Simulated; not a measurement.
# Na2Te, r2SCAN: a self-consistent calculation at fixed positions

Program: an electronic-structure code (development build), plane waves with its own PAW datasets. The cell is a slab in vacuum. It was generated, and needn't be a real material.

## Input

Lengths are in Å, energies in eV and positions fractional. Keys for the starting density, mixing and convergence are left out.

```yaml
crystal:
  lattice:
    - [5.168478, 0.0, 0.0]
    - [2.450903, -4.334715, 0.0]
    - [0.0, 0.0, 18.83258024]
  atoms:
    - { symbol: Na, position: [0.543353, 0.493113, 0.54865452] }
    - { symbol: Na, position: [0.796505, 0.872403, 0.45134548] }
    - { symbol: Te, position: [0.186019, 0.147175, 0.5081954] }
kpoints:
  mp_grid: { grid: [4, 4, 1], shift: [0.0, 0.5, 0.0] }
magnetization:
  spin_polarized: false
scf:
  occupations: { method: methfessel_paxton, width: 0.1423 }
  lower_state_search: "off"
hamiltonian:
  pseudopotentials: { kind: paw }
  xc: r2scan
efield:
  axis: 3
  dipole_correction: true
basis:
  ecutwfc: 500
```

## Result

- Free energy: -9974.6849 eV per cell, -3324.8950 eV per atom (its zero depends on the PAW datasets)
- Energy extrapolated to zero smearing: -9974.6849 eV per cell
- Valence electrons: 34
- k-points at the start of the run: 8
- Spin: not polarised

Electrons near each atom are the smooth valence density's integral over a sphere (radii in Å: Na 1.40, Te 1.40). The spheres may overlap, only waves up to 11 Å⁻¹ are summed, and the values aren't ionic charges.

| Atom | Electrons |
|---|---|
| Na 1 | 8.25 |
| Na 2 | 8.22 |
| Te 3 | 14.19 |

Long-wave Fourier components of the smooth valence density, as its integral over the cell times exp(-iG·r), in electrons:

| h k l | d, Å | Re | Im |
|---|---|---|---|
| 0 0 1 | 18.833 | -32.7 | 0.83 |
| 0 0 2 | 9.416 | 29.2 | -1.58 |
| 0 0 3 | 6.277 | -24.0 | 2.17 |
| 0 0 4 | 4.708 | 17.8 | -2.58 |
| 1 0 0 | 4.499 | -0.13 | -2.42 |
| 1 1 0 | 4.379 | -2.57 | -5.95 |
| 1 0 1 | 4.376 | 2.06 | 0.16 |
| 1 0 -1 | 4.376 | -2.14 | 5.21 |
| 0 1 0 | 4.335 | 5.18 | -4.82 |
| 1 1 1 | 4.265 | 5.60 | 8.92 |
| 1 1 -1 | 4.265 | -0.31 | 3.10 |
| 0 1 1 | 4.224 | -3.00 | 1.55 |
| 0 1 -1 | 4.224 | -7.33 | 8.27 |
| 1 0 2 | 4.059 | -3.43 | 1.28 |

This state isn't known to be the ground state.
